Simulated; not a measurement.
# Ni2Sb2S2, HSE06: a self-consistent calculation at fixed positions

Program: an electronic-structure code (development build), plane waves with its own PAW datasets. The cell is a known structure type with other elements put in, at an estimated volume. It was generated, and needn't be a real material.

## Input

Lengths are in Å, energies in eV and positions fractional. Keys for the starting density, mixing and convergence are left out.

```yaml
crystal:
  lattice:
    - [4.858636, 0.0, 0.0]
    - [0.0, 5.83475, 0.0]
    - [0.0, 0.0, 3.597365]
  atoms:
    - { symbol: Ni, position: [0.2806, 0.0, 0.0], spin: 2.0 }
    - { symbol: Ni, position: [0.7194, 0.5, 0.5], spin: -2.0 }
    - { symbol: Sb, position: [0.0412, 0.374, 0.0] }
    - { symbol: Sb, position: [0.9588, 0.874, 0.5] }
    - { symbol: S, position: [0.454, 0.6337, 0.0] }
    - { symbol: S, position: [0.546, 0.1337, 0.5] }
kpoints:
  mp_grid: { grid: [4, 3, 5], shift: [0, 0, 0] }
magnetization:
  spin_polarized: true
scf:
  occupations: { method: fermi_dirac }
hamiltonian:
  pseudopotentials: { kind: paw }
  xc: hse06
basis:
  ecutwfc: 420
```

## Result

- Free energy: -26460.0541 eV per cell, -4410.0090 eV per atom (its zero depends on the PAW datasets)
- Energy extrapolated to zero smearing: -26460.0296 eV per cell
- Valence electrons: 78
- k-points at the start of the run: 21
- Spin: collinear
- Total spin moment of the cell: about 2.0 μB

Electrons near each atom are the smooth valence density's integral over a sphere (radii in Å: Ni 1.38, Sb 1.40, S 1.32). The spheres may overlap, only waves up to 11 Å⁻¹ are summed, and the values aren't ionic charges. The spin moments are the program's own, from other spheres that don't overlap.

| Atom | Electrons | Spin moment, μB |
|---|---|---|
| Ni 1 | 18.07 | 0.94 |
| Ni 2 | 18.07 | 0.94 |
| Sb 3 | 13.22 | -0.01 |
| Sb 4 | 13.22 | -0.01 |
| S 5 | 5.49 | 0.10 |
| S 6 | 5.49 | 0.10 |

Long-wave Fourier components of the smooth valence density, as the integral over the cell of the density times exp(-iG·r), in electrons:

| h k l | d, Å | Re | Im |
|---|---|---|---|
| 1 0 0 | 4.859 | 8.47 | 0.00 |
| 1 1 0 | 3.734 | -2.28 | -24.2 |
| 1 -1 0 | 3.734 | 2.28 | -24.2 |
| 0 1 1 | 3.062 | 11.3 | -8.79 |
| 0 1 -1 | 3.062 | 11.3 | -8.79 |
| 0 2 0 | 2.917 | 26.2 | 12.3 |
| 1 0 1 | 2.891 | 0.00 | -32.1 |
| 1 0 -1 | 2.891 | 0.00 | -32.1 |
| 1 1 1 | 2.591 | -12.8 | -13.4 |
| 1 1 -1 | 2.591 | -12.8 | -13.4 |
| 1 -1 1 | 2.591 | -12.8 | 13.4 |
| 1 -1 -1 | 2.591 | -12.8 | 13.4 |
| 1 2 0 | 2.501 | -4.44 | 17.9 |
| 1 -2 0 | 2.501 | -4.44 | -17.9 |

This state isn't known to be the ground state.
